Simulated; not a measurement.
# Os2B4, r2SCAN: a self-consistent calculation at fixed positions

Program: an electronic-structure code (development build), plane waves with its own PAW datasets. The cell is strained, with displaced atoms. It was generated, and needn't be a real material.

## Input

Lengths are in Å, energies in eV and positions fractional. Keys for the starting density, mixing and convergence are left out.

```yaml
crystal:
  lattice:
    - [4.634206, 0.014291, -0.001163]
    - [0.008762, 2.84857, -0.047279]
    - [-0.001017, -0.067429, 4.101007]
  atoms:
    - { symbol: Os, position: [0.238639, 0.230137, 0.148237] }
    - { symbol: Os, position: [0.776945, 0.733913, 0.858414] }
    - { symbol: B, position: [0.07298, 0.244104, 0.627737] }
    - { symbol: B, position: [0.439642, 0.229732, 0.670908] }
    - { symbol: B, position: [0.536483, 0.755252, 0.379411] }
    - { symbol: B, position: [0.943109, 0.74081, 0.409004] }
kpoints:
  mp_grid: { grid: [4, 6, 5], shift: [0.0, 0.0, 0.0] }
magnetization:
  spin_polarized: false
scf:
  occupations: { method: tetrahedron }
  lower_state_search: "off"
hamiltonian:
  pseudopotentials: { kind: paw }
  xc: r2scan
basis:
  ecutwfc: 500
```

## Result

- Free energy: -23421.9122 eV per cell, -3903.6520 eV per atom (its zero depends on the PAW datasets)
- Valence electrons: 44
- k-points at the start of the run: 62
- Spin: not polarised

Electrons near each atom are the smooth valence density's integral over a sphere (radii in Å: Os 1.40, B 1.15). The spheres may overlap, only waves up to 11 Å⁻¹ are summed, and the values aren't ionic charges.

| Atom | Electrons |
|---|---|
| Os 1 | 15.49 |
| Os 2 | 15.47 |
| B 3 | 3.70 |
| B 4 | 3.40 |
| B 5 | 3.25 |
| B 6 | 3.56 |

Long-wave Fourier components of the smooth valence density, as the integral over the cell of the density times exp(-iG·r), in electrons:

| h k l | d, Å | Re | Im |
|---|---|---|---|
| 1 0 0 | 4.634 | 2.85 | -0.66 |
| 0 0 1 | 4.099 | 8.85 | 0.45 |
| 1 0 -1 | 3.071 | 14.2 | -0.44 |
| 1 0 1 | 3.070 | -12.2 | 0.94 |
| 0 1 0 | 2.847 | 0.39 | -0.02 |
| 1 1 0 | 2.433 | -15.4 | -0.97 |
| 1 -1 0 | 2.419 | 14.8 | -2.31 |
| 0 1 -1 | 2.376 | 8.28 | 0.98 |
| 2 0 0 | 2.317 | -10.2 | 1.36 |
| 0 1 1 | 2.303 | -7.97 | -1.16 |
| 1 1 -1 | 2.119 | -4.74 | -0.12 |
| 1 -1 1 | 2.110 | 7.32 | -1.23 |
| 1 1 1 | 2.067 | -7.12 | -0.47 |
| 1 -1 -1 | 2.059 | 4.79 | -1.00 |

This state isn't known to be the ground state.
